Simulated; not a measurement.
# MgWO6Sr2, r2SCAN +U: a self-consistent calculation at fixed positions

Program: an electronic-structure code (development build), plane waves with its own PAW datasets. The cell is a known structure type with other elements put in, at an estimated volume. It was generated, and needn't be a real material.

## Input

Lengths are in Å, energies in eV and positions fractional. Keys for the starting density, mixing and convergence are left out.

```yaml
crystal:
  lattice:
    - [0.0, 4.048951, 4.048951]
    - [4.048951, 0.0, 4.048951]
    - [4.048951, 4.048951, 0.0]
  atoms:
    - { symbol: Mg, position: [0.5, 0.5, 0.5] }
    - { symbol: W, position: [0.0, 0.0, 0.0] }
    - { symbol: O, position: [0.725, 0.275, 0.275] }
    - { symbol: O, position: [0.275, 0.725, 0.275] }
    - { symbol: O, position: [0.275, 0.725, 0.725] }
    - { symbol: O, position: [0.725, 0.275, 0.725] }
    - { symbol: O, position: [0.275, 0.275, 0.725] }
    - { symbol: O, position: [0.725, 0.725, 0.275] }
    - { symbol: Sr, position: [0.25, 0.25, 0.25] }
    - { symbol: Sr, position: [0.75, 0.75, 0.75] }
kpoints:
  mp_grid: { grid: [4, 4, 4], shift: [0.0, 0.0, 0.0] }
magnetization:
  spin_polarized: false
scf:
  occupations: { method: fermi_dirac, width: 0.0267 }
hamiltonian:
  pseudopotentials: { kind: paw }
  xc: r2scan
  hubbard:
    projectors: all-electron-ortho-atomic
    sites:
      - { species: W, l: d, u_eff: 2.35 }
      - { species: O, l: p, u_eff: 5.58 }
    double_counting: amf
basis:
  ecutwfc: 500
```

## Result

- Free energy: -22851.8743 eV per cell, -2285.1874 eV per atom (its zero depends on the PAW datasets)
- Energy extrapolated to zero smearing: -22851.8743 eV per cell
- Valence electrons: 80
- k-points at the start of the run: 8
- Spin: not polarised

Electrons near each atom are the smooth valence density's integral over a sphere (radii in Å: Mg 1.40, W 1.40, O 0.95, Sr 1.40). The spheres may overlap, only waves up to 11 Å⁻¹ are summed, and the values aren't ionic charges.

| Atom | Electrons |
|---|---|
| Mg 1 | 12.00 |
| W 2 | 11.83 |
| O 3 | 5.65 |
| O 4 | 5.65 |
| O 5 | 5.65 |
| O 6 | 5.65 |
| O 7 | 5.65 |
| O 8 | 5.65 |
| Sr 9 | 7.97 |
| Sr 10 | 7.97 |

Eigenvalues of the Hubbard occupation matrices (for one spin):

- W 2 5d: 0.37 0.37 0.37 0.42 0.42
- O 3 2p: 0.81 0.87 0.87
- O 4 2p: 0.81 0.87 0.87
- O 5 2p: 0.81 0.87 0.87
- O 6 2p: 0.81 0.87 0.87
- O 7 2p: 0.81 0.87 0.87
- O 8 2p: 0.81 0.87 0.87

Long-wave Fourier components of the smooth valence density, as its integral over the cell times exp(-iG·r), in electrons:

| h k l | d, Å | Re | Im |
|---|---|---|---|
| 0 0 1 | 4.675 | -3.39 | 0.00 |
| 0 1 0 | 4.675 | -3.39 | 0.00 |
| 1 0 0 | 4.675 | -3.39 | 0.00 |
| 1 1 1 | 4.675 | -3.39 | 0.00 |
| 0 1 1 | 4.049 | 15.8 | 0.00 |
| 1 0 1 | 4.049 | 15.8 | 0.00 |
| 1 1 0 | 4.049 | 15.8 | 0.00 |
| 0 1 -1 | 2.863 | 14.5 | 0.00 |
| 1 0 -1 | 2.863 | 14.5 | 0.00 |
| 1 1 2 | 2.863 | 14.5 | 0.00 |
| 1 2 1 | 2.863 | 14.5 | 0.00 |
| 1 -1 0 | 2.863 | 14.5 | 0.00 |
| 2 1 1 | 2.863 | 14.5 | 0.00 |
| 0 1 2 | 2.442 | 0.05 | 0.00 |

This state isn't known to be the ground state.
